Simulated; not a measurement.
# VSi, PBE with spin-orbit coupling: a self-consistent calculation at fixed positions

Program: an electronic-structure code (development build), plane waves with its own PAW datasets. The cell is a known structure type with other elements put in, at an estimated volume. It was generated, and needn't be a real material.

## Input

Lengths are in Å, energies in eV and positions fractional. Keys for the starting density, mixing and convergence are left out.

```yaml
crystal:
  lattice:
    - [0.0, 2.391465, 2.391465]
    - [2.391465, 0.0, 2.391465]
    - [2.391465, 2.391465, 0.0]
  atoms:
    - { symbol: V, position: [0.0, 0.0, 0.0], spin: 2, spin_axis: [0.70711, 0.70711, 0.0] }
    - { symbol: Si, position: [0.5, 0.5, 0.5] }
kpoints:
  mp_grid: { grid: [6, 6, 6], shift: [0.0, 0.0, 0.0] }
magnetization:
  noncollinear: true
  spin_orbit: true
scf:
  occupations: { method: fermi_dirac }
hamiltonian:
  pseudopotentials: { kind: paw_fr }
  xc: pbe
basis:
  ecutwfc: 420
```

## Result

- Free energy: -3548.2884 eV per cell, -1774.1442 eV per atom (its zero depends on the PAW datasets)
- Energy extrapolated to zero smearing: -3548.2589 eV per cell
- Valence electrons: 17
- k-points at the start of the run: 46
- Spin: spinor wavefunctions, with every site's spin moment under 0.01 μB

Electrons near each atom are the smooth valence density's integral over a sphere (radii in Å: V 1.40, Si 1.40). The spheres may overlap, only waves up to 11 Å⁻¹ are summed, and the values aren't ionic charges.

| Atom | Electrons |
|---|---|
| V 1 | 12.61 |
| Si 2 | 3.91 |

Long-wave Fourier components of the smooth valence density, as its integral over the cell times exp(-iG·r), in electrons:

| h k l | d, Å | Re | Im |
|---|---|---|---|
| 0 0 1 | 2.761 | 6.98 | 0.00 |
| 0 1 0 | 2.761 | 6.98 | 0.00 |
| 1 0 0 | 2.761 | 6.98 | 0.00 |
| 1 1 1 | 2.761 | 6.98 | 0.00 |
| 0 1 1 | 2.392 | 7.29 | 0.00 |
| 1 0 1 | 2.392 | 7.29 | 0.00 |
| 1 1 0 | 2.392 | 7.29 | 0.00 |
| 0 1 -1 | 1.691 | 4.42 | 0.00 |
| 1 0 -1 | 1.691 | 4.42 | 0.00 |
| 1 1 2 | 1.691 | 4.42 | 0.00 |
| 1 2 1 | 1.691 | 4.42 | 0.00 |
| 1 -1 0 | 1.691 | 4.42 | 0.00 |
| 2 1 1 | 1.691 | 4.42 | 0.00 |
| 0 1 2 | 1.442 | 3.70 | 0.00 |

This state isn't known to be the ground state.
